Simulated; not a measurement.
# Y, PBE: a self-consistent calculation at fixed positions

Program: an electronic-structure code (development build), plane waves with its own PAW datasets. The system is an isolated atom, molecule or cluster in a periodic box.

## Input

Lengths are in Å, energies in eV and positions fractional. Keys for the starting density, mixing and convergence are left out.

```yaml
crystal:
  lattice:
    - [6.273155, 0.0, 0.0]
    - [0.0, 7.210958, 0.0]
    - [0.0, 0.0, 7.72052]
  atoms:
    - { symbol: "Y", position: [0.597269, 0.711069, 0.268039] }
kpoints:
  mp_grid: { grid: [1, 1, 1], shift: [0.0, 0.0, 0.0] }
magnetization:
  spin_polarized: false
scf:
  occupations: { method: fermi_dirac }
  lower_state_search: "off"
hamiltonian:
  pseudopotentials: { kind: paw }
  xc: pbe
basis:
  ecutwfc: 420
```

## Result

- Free energy: -3845.1401 eV per cell, -3845.1401 eV per atom (its zero depends on the PAW datasets)
- Energy extrapolated to zero smearing: -3845.0081 eV per cell
- Valence electrons: 11
- k-points at the start of the run: 1
- Spin: not polarised

Electrons near each atom are the smooth valence density's integral over a sphere (radii in Å: Y 1.40). The spheres may overlap, only waves up to 11 Å⁻¹ are summed, and the values aren't ionic charges.

| Atom | Electrons |
|---|---|
| Y 1 | 8.64 |

Long-wave Fourier components of the smooth valence density, as its integral over the cell times exp(-iG·r), in electrons:

| h k l | d, Å | Re | Im |
|---|---|---|---|
| 0 0 1 | 7.721 | -1.06 | -9.28 |
| 0 1 0 | 7.211 | -2.20 | 8.83 |
| 1 0 0 | 6.273 | -6.99 | 4.90 |
| 0 1 1 | 5.270 | 7.93 | 1.05 |
| 0 1 -1 | 5.270 | -7.48 | -2.80 |
| 1 0 1 | 4.869 | 5.02 | 5.67 |
| 1 0 -1 | 4.869 | -3.62 | -6.66 |
| 1 1 0 | 4.733 | -2.67 | -6.94 |
| 1 -1 0 | 4.733 | 5.61 | 4.87 |
| 1 1 1 | 4.035 | -5.95 | 3.10 |
| 1 1 -1 | 4.035 | 6.49 | -1.68 |
| 1 -1 1 | 4.035 | 3.80 | -5.53 |
| 1 -1 -1 | 4.035 | -4.94 | 4.53 |
| 0 0 2 | 3.860 | -6.51 | 1.50 |

This state isn't known to be the ground state.
